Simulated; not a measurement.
# Li5O6Re, PBE: a self-consistent calculation at fixed positions

Program: an electronic-structure code (development build), plane waves with its own PAW datasets. The cell is disordered. It was generated, and needn't be a real material.

## Input

Lengths are in Å, energies in eV and positions fractional. Keys for the starting density, mixing and convergence are left out.

```yaml
crystal:
  lattice:
    - [3.916152, -0.377243, -0.285109]
    - [0.490903, 4.860904, -0.33982]
    - [0.747511, 1.423156, 5.719186]
  atoms:
    - { symbol: Li, position: [0.057027, 0.677775, 0.722344] }
    - { symbol: Li, position: [0.487598, 0.014491, 0.228173] }
    - { symbol: Li, position: [0.60878, 0.447968, 0.969143] }
    - { symbol: Li, position: [0.114417, 0.181363, 0.916079] }
    - { symbol: O, position: [0.581864, 0.601251, 0.264185] }
    - { symbol: O, position: [0.409475, 0.503678, 0.536331] }
    - { symbol: O, position: [0.558676, 0.753103, 0.666238] }
    - { symbol: O, position: [0.792881, 0.813591, 0.029431] }
    - { symbol: O, position: [0.314326, 0.011883, 0.553426] }
    - { symbol: O, position: [0.344173, 0.80529, 0.961894] }
    - { symbol: Li, position: [0.098804, 0.509928, 0.192564] }
    - { symbol: Re, position: [0.812052, 0.197186, 0.538619] }
kpoints:
  mp_grid: { grid: [5, 4, 3], shift: [0.5, 0.0, 0.5] }
magnetization:
  spin_polarized: false
scf:
  occupations: { method: fermi_dirac }
  lower_state_search: "off"
hamiltonian:
  pseudopotentials: { kind: paw }
  xc: pbe
basis:
  ecutwfc: 420
```

## Result

- Free energy: -15280.1924 eV per cell, -1273.3494 eV per atom (its zero depends on the PAW datasets)
- Energy extrapolated to zero smearing: -15280.0922 eV per cell
- Valence electrons: 66
- k-points at the start of the run: 31
- Spin: not polarised

Electrons near each atom are the smooth valence density's integral over a sphere (radii in Å: Li 1.40, O 0.95, Re 1.40). The spheres may overlap, only waves up to 11 Å⁻¹ are summed, and the values aren't ionic charges.

| Atom | Electrons |
|---|---|
| Li 1 | 3.72 |
| Li 2 | 3.39 |
| Li 3 | 3.40 |
| Li 4 | 3.08 |
| O 5 | 5.52 |
| O 6 | 5.53 |
| O 7 | 5.55 |
| O 8 | 5.48 |
| O 9 | 5.62 |
| O 10 | 5.52 |
| Li 11 | 3.50 |
| Re 12 | 13.42 |

Long-wave Fourier components of the smooth valence density, as the integral over the cell of the density times exp(-iG·r), in electrons:

| h k l | d, Å | Re | Im |
|---|---|---|---|
| 0 0 1 | 5.837 | -9.72 | 5.00 |
| 0 1 0 | 4.814 | 1.27 | 6.39 |
| 0 1 1 | 4.101 | -0.74 | 18.4 |
| 1 0 0 | 3.942 | -10.9 | 5.00 |
| 0 1 -1 | 3.419 | -0.41 | 8.27 |
| 1 0 1 | 3.315 | 5.47 | -0.71 |
| 1 0 -1 | 3.221 | 0.72 | -3.70 |
| 1 1 0 | 3.056 | 7.14 | -10.5 |
| 1 -1 0 | 3.045 | -0.37 | 8.66 |
| 0 0 2 | 2.918 | 13.0 | -10.6 |
| 1 1 1 | 2.879 | -6.66 | 4.52 |
| 1 -1 -1 | 2.807 | 5.88 | -1.52 |
| 0 1 2 | 2.727 | 8.28 | -7.54 |
| 1 -1 1 | 2.603 | 2.49 | -6.33 |

This state isn't known to be the ground state.
